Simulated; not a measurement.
# LiZnP, PBE: a self-consistent calculation at fixed positions

Program: an electronic-structure code (development build), plane waves with its own PAW datasets. The cell matches entry 1538772 of the Crystallography Open Database, at 1.040 times its volume per atom.

## Input

Lengths are in Å, energies in eV and positions fractional. Keys for the starting density, mixing and convergence are left out.

```yaml
crystal:
  lattice:
    - [0.0, 2.927081, 2.927081]
    - [2.927081, 0.0, 2.927081]
    - [2.927081, 2.927081, 0.0]
  atoms:
    - { symbol: Li, position: [0.75, 0.75, 0.75] }
    - { symbol: Zn, position: [0.25, 0.25, 0.25] }
    - { symbol: P, position: [0.0, 0.0, 0.0] }
kpoints:
  mp_grid: { grid: [5, 5, 5], shift: [0.0, 0.0, 0.0] }
magnetization:
  spin_polarized: false
scf:
  occupations: { method: fermi_dirac }
  lower_state_search: "off"
hamiltonian:
  pseudopotentials: { kind: paw }
  xc: pbe
basis:
  ecutwfc: 420
```

## Result

- Free energy: -4281.0577 eV per cell, -1427.0192 eV per atom (its zero depends on the PAW datasets)
- Energy extrapolated to zero smearing: -4281.0577 eV per cell
- Valence electrons: 20
- k-points at the start of the run: 10
- Spin: not polarised

Electrons near each atom are the smooth valence density's integral over a sphere (radii in Å: Li 1.40, Zn 1.40, P 1.39). The spheres may overlap, only waves up to 11 Å⁻¹ are summed, and the values aren't ionic charges.

| Atom | Electrons |
|---|---|
| Li 1 | 2.91 |
| Zn 2 | 11.25 |
| P 3 | 4.65 |

Long-wave Fourier components of the smooth valence density, as its integral over the cell times exp(-iG·r), in electrons:

| h k l | d, Å | Re | Im |
|---|---|---|---|
| 0 0 1 | 3.380 | 2.30 | -6.97 |
| 0 1 0 | 3.380 | 2.30 | -6.97 |
| 1 0 0 | 3.380 | 2.30 | -6.97 |
| 1 1 1 | 3.380 | 2.30 | 6.97 |
| 0 1 1 | 2.927 | -8.40 | 0.00 |
| 1 0 1 | 2.927 | -8.40 | 0.00 |
| 1 1 0 | 2.927 | -8.40 | 0.00 |
| 0 1 -1 | 2.070 | 8.44 | 0.00 |
| 1 0 -1 | 2.070 | 8.44 | 0.00 |
| 1 1 2 | 2.070 | 8.44 | 0.00 |
| 1 2 1 | 2.070 | 8.44 | 0.00 |
| 1 -1 0 | 2.070 | 8.44 | 0.00 |
| 2 1 1 | 2.070 | 8.44 | 0.00 |
| 0 1 2 | 1.765 | -0.04 | 4.32 |

This state isn't known to be the ground state.
